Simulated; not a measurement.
# C2O10Ta2Na2, PBE: a self-consistent calculation at fixed positions

Program: an electronic-structure code (development build), plane waves with its own PAW datasets. The cell is disordered. It was generated, and needn't be a real material.

## Input

Lengths are in Å, energies in eV and positions fractional. Keys for the starting density, mixing and convergence are left out.

```yaml
crystal:
  lattice:
    - [4.865892, 1.730418, 1.00217]
    - [0.311698, 6.13142, 1.060698]
    - [0.054785, 1.026025, 7.891163]
  atoms:
    - { symbol: C, position: [0.305444, 0.526864, 0.725711] }
    - { symbol: C, position: [0.91619, 0.311252, 0.587552] }
    - { symbol: O, position: [0.934214, 0.58658, 0.874392] }
    - { symbol: O, position: [0.034066, 0.859008, 0.719107] }
    - { symbol: O, position: [0.802412, 0.726771, 0.081044] }
    - { symbol: O, position: [0.860357, 0.32658, 0.839847] }
    - { symbol: O, position: [0.42593, 0.853237, 0.226863] }
    - { symbol: O, position: [0.903071, 0.997325, 0.948528] }
    - { symbol: O, position: [0.216704, 0.253522, 0.903826] }
    - { symbol: O, position: [0.59657, 0.209821, 0.80776] }
    - { symbol: O, position: [0.224873, 0.019608, 0.784865] }
    - { symbol: O, position: [0.647431, 0.899714, 0.781437] }
    - { symbol: Ta, position: [0.470521, 0.233608, 0.499242] }
    - { symbol: Ta, position: [0.41879, 0.607105, 0.01114] }
    - { symbol: Na, position: [0.040737, 0.275822, 0.234481] }
    - { symbol: Na, position: [0.961841, 0.750056, 0.376298] }
kpoints:
  mp_grid: { grid: [4, 3, 3], shift: [0.5, 0.0, 0.0] }
magnetization:
  spin_polarized: false
scf:
  occupations: { method: fermi_dirac }
  lower_state_search: "off"
hamiltonian:
  pseudopotentials: { kind: paw }
  xc: pbe
basis:
  ecutwfc: 420
```

## Result

- Free energy: -28962.8084 eV per cell, -1810.1755 eV per atom (its zero depends on the PAW datasets)
- Energy extrapolated to zero smearing: -28962.6189 eV per cell
- Valence electrons: 112
- k-points at the start of the run: 18
- Spin: not polarised

Electrons near each atom are the smooth valence density's integral over a sphere (radii in Å: C 1.06, O 0.95, Ta 1.40, Na 1.40). The spheres may overlap, only waves up to 11 Å⁻¹ are summed, and the values aren't ionic charges.

| Atom | Electrons |
|---|---|
| C 1 | 3.14 |
| C 2 | 3.07 |
| O 3 | 5.34 |
| O 4 | 5.29 |
| O 5 | 5.29 |
| O 6 | 5.33 |
| O 7 | 5.31 |
| O 8 | 5.27 |
| O 9 | 5.32 |
| O 10 | 5.32 |
| O 11 | 5.32 |
| O 12 | 5.31 |
| Ta 13 | 10.54 |
| Ta 14 | 10.38 |
| Na 15 | 8.28 |
| Na 16 | 8.20 |

Long-wave Fourier components of the smooth valence density, as its integral over the cell times exp(-iG·r), in electrons:

| h k l | d, Å | Re | Im |
|---|---|---|---|
| 0 0 1 | 7.531 | 17.4 | 17.8 |
| 0 1 0 | 5.557 | 2.60 | -2.28 |
| 0 1 1 | 5.048 | 4.46 | 15.4 |
| 1 0 0 | 4.771 | 8.00 | -0.42 |
| 1 1 1 | 4.535 | -5.18 | -7.25 |
| 1 1 0 | 4.503 | -5.63 | 5.34 |
| 1 0 1 | 4.303 | -0.35 | 1.36 |
| 0 1 -1 | 4.056 | -12.7 | 2.94 |
| 1 0 -1 | 3.804 | 4.62 | 3.16 |
| 0 0 2 | 3.765 | -8.23 | 17.6 |
| 0 1 2 | 3.506 | -7.13 | 1.46 |
| 1 1 2 | 3.467 | -2.92 | 9.14 |
| 1 1 -1 | 3.425 | 9.50 | -17.2 |
| 1 0 2 | 3.172 | -12.6 | 11.9 |

This state isn't known to be the ground state.
